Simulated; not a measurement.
# Se4Pd5Sb4, PBE: a self-consistent calculation at fixed positions

Program: an electronic-structure code (development build), plane waves with its own PAW datasets. The cell is a crystal's, with a point defect. It was generated, and needn't be a real material.

## Input

Lengths are in Å, energies in eV and positions fractional. Keys for the starting density, mixing and convergence are left out.

```yaml
crystal:
  lattice:
    - [5.637516, 4.084884, -0.025677]
    - [5.628058, -4.07192, -0.035536]
    - [-0.03583, -4.08558, -5.940469]
  atoms:
    - { symbol: Se, position: [0.454399, 0.774454, 0.148353] }
    - { symbol: Se, position: [0.069566, 0.692163, 0.830024] }
    - { symbol: Se, position: [0.506518, 0.286077, 0.811364] }
    - { symbol: Se, position: [0.920029, 0.316559, 0.160423] }
    - { symbol: Pd, position: [0.483785, 0.492977, 0.486375] }
    - { symbol: Sb, position: [0.551012, 0.169235, 0.339133] }
    - { symbol: Sb, position: [0.49903, 0.740621, 0.729693] }
    - { symbol: Pd, position: [0.254015, 0.980904, 0.212591] }
    - { symbol: Pd, position: [0.733771, 0.945101, 0.785546] }
    - { symbol: Sb, position: [0.984675, 0.229695, 0.754278] }
    - { symbol: Sb, position: [0.030429, 0.786268, 0.244491] }
    - { symbol: Pd, position: [0.757251, 0.689908, 0.508523] }
    - { symbol: Pd, position: [0.208707, 0.244558, 0.502205] }
kpoints:
  mp_grid: { grid: [3, 3, 3], shift: [0.0, 0.0, 0.0] }
magnetization:
  spin_polarized: false
scf:
  occupations: { method: fermi_dirac }
  lower_state_search: "off"
hamiltonian:
  pseudopotentials: { kind: paw }
  xc: pbe
basis:
  ecutwfc: 420
```

## Result

- Free energy: -82677.3350 eV per cell, -6359.7950 eV per atom (its zero depends on the PAW datasets)
- Energy extrapolated to zero smearing: -82677.2373 eV per cell
- Valence electrons: 214
- k-points at the start of the run: 14
- Spin: not polarised

Electrons near each atom are the smooth valence density's integral over a sphere (radii in Å: Se 1.40, Pd 1.40, Sb 1.40). The spheres may overlap, only waves up to 11 Å⁻¹ are summed, and the values aren't ionic charges.

| Atom | Electrons |
|---|---|
| Se 1 | 15.96 |
| Se 2 | 15.03 |
| Se 3 | 15.23 |
| Se 4 | 15.03 |
| Pd 5 | 17.74 |
| Sb 6 | 13.02 |
| Sb 7 | 13.07 |
| Pd 8 | 18.22 |
| Pd 9 | 17.66 |
| Sb 10 | 13.01 |
| Sb 11 | 13.11 |
| Pd 12 | 17.45 |
| Pd 13 | 17.33 |

Long-wave Fourier components of the smooth valence density, as its integral over the cell times exp(-iG·r), in electrons:

| h k l | d, Å | Re | Im |
|---|---|---|---|
| 0 0 1 | 5.936 | -19.7 | 3.81 |
| 1 0 -1 | 5.782 | 42.9 | 0.75 |
| 1 0 0 | 5.773 | -15.0 | -1.05 |
| 0 1 1 | 5.773 | 19.9 | -0.66 |
| 0 1 0 | 5.763 | 7.45 | 7.23 |
| 1 1 0 | 5.633 | -5.54 | -10.2 |
| 1 1 1 | 4.086 | -12.2 | -8.83 |
| 1 1 -1 | 4.085 | 44.8 | 5.65 |
| 1 -1 -1 | 4.078 | -18.2 | -13.3 |
| 1 0 -2 | 3.398 | -4.17 | 5.86 |
| 0 1 2 | 3.397 | -26.8 | -9.39 |
| 1 0 1 | 3.393 | -4.76 | -4.75 |
| 0 1 -1 | 3.391 | 15.4 | 16.9 |
| 1 -1 -2 | 3.365 | 18.6 | -5.27 |

This state isn't known to be the ground state.
